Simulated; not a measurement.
# In2O2Br2, BLYP: a self-consistent calculation at fixed positions

Program: an electronic-structure code (development build), plane waves with its own PAW datasets. The cell is a known structure type with other elements put in, then strained and with its atoms displaced. It was generated, and needn't be a real material.

## Input

Lengths are in Å, energies in eV and positions fractional. Keys for the starting density, mixing and convergence are left out.

```yaml
crystal:
  lattice:
    - [3.828242, -0.082011, -0.074351]
    - [-0.082011, 3.722062, 0.005836]
    - [-0.153823, 0.012074, 7.821503]
  atoms:
    - { symbol: In, position: [0.964192, 0.498435, 0.137618] }
    - { symbol: In, position: [0.49489, 0.994631, 0.85318] }
    - { symbol: O, position: [0.975826, 0.051663, 0.975505] }
    - { symbol: O, position: [0.534745, 0.511662, 0.003381] }
    - { symbol: Br, position: [0.018906, 0.484782, 0.657207] }
    - { symbol: Br, position: [0.470959, 0.988123, 0.345783] }
kpoints:
  mp_grid: { grid: [5, 5, 3], shift: [0.5, 0.5, 0.0] }
magnetization:
  spin_polarized: false
scf:
  occupations: { method: fermi_dirac }
  lower_state_search: "off"
hamiltonian:
  pseudopotentials: { kind: paw }
  xc: blyp
basis:
  ecutwfc: 420
```

## Result

- Free energy: -17955.5843 eV per cell, -2992.5974 eV per atom (its zero depends on the PAW datasets)
- Energy extrapolated to zero smearing: -17955.5833 eV per cell
- Valence electrons: 52
- k-points at the start of the run: 38
- Spin: not polarised

Electrons near each atom are the smooth valence density's integral over a sphere (radii in Å: In 1.40, O 0.95, Br 1.40). The spheres may overlap, only waves up to 11 Å⁻¹ are summed, and the values aren't ionic charges.

| Atom | Electrons |
|---|---|
| In 1 | 11.57 |
| In 2 | 11.47 |
| O 3 | 5.73 |
| O 4 | 5.77 |
| Br 5 | 6.07 |
| Br 6 | 6.04 |

Long-wave Fourier components of the smooth valence density, as the integral over the cell of the density times exp(-iG·r), in electrons:

| h k l | d, Å | Re | Im |
|---|---|---|---|
| 0 0 1 | 7.817 | 19.3 | 1.26 |
| 0 0 2 | 3.909 | 3.11 | 1.18 |
| 1 0 0 | 3.823 | -0.11 | 2.30 |
| 0 1 0 | 3.719 | -0.27 | -1.10 |
| 1 0 -1 | 3.489 | -1.09 | 9.47 |
| 1 0 1 | 3.383 | 1.60 | -2.57 |
| 0 1 1 | 3.361 | -0.24 | 6.73 |
| 0 1 -1 | 3.356 | -1.19 | -8.76 |
| 1 0 -2 | 2.788 | -1.15 | 18.3 |
| 1 -1 0 | 2.726 | -10.2 | 0.12 |
| 0 1 2 | 2.697 | -1.31 | 18.0 |
| 0 1 -2 | 2.692 | -0.88 | -19.9 |
| 1 0 2 | 2.681 | 2.24 | -14.2 |
| 1 1 0 | 2.610 | -9.18 | -4.34 |

This state isn't known to be the ground state.
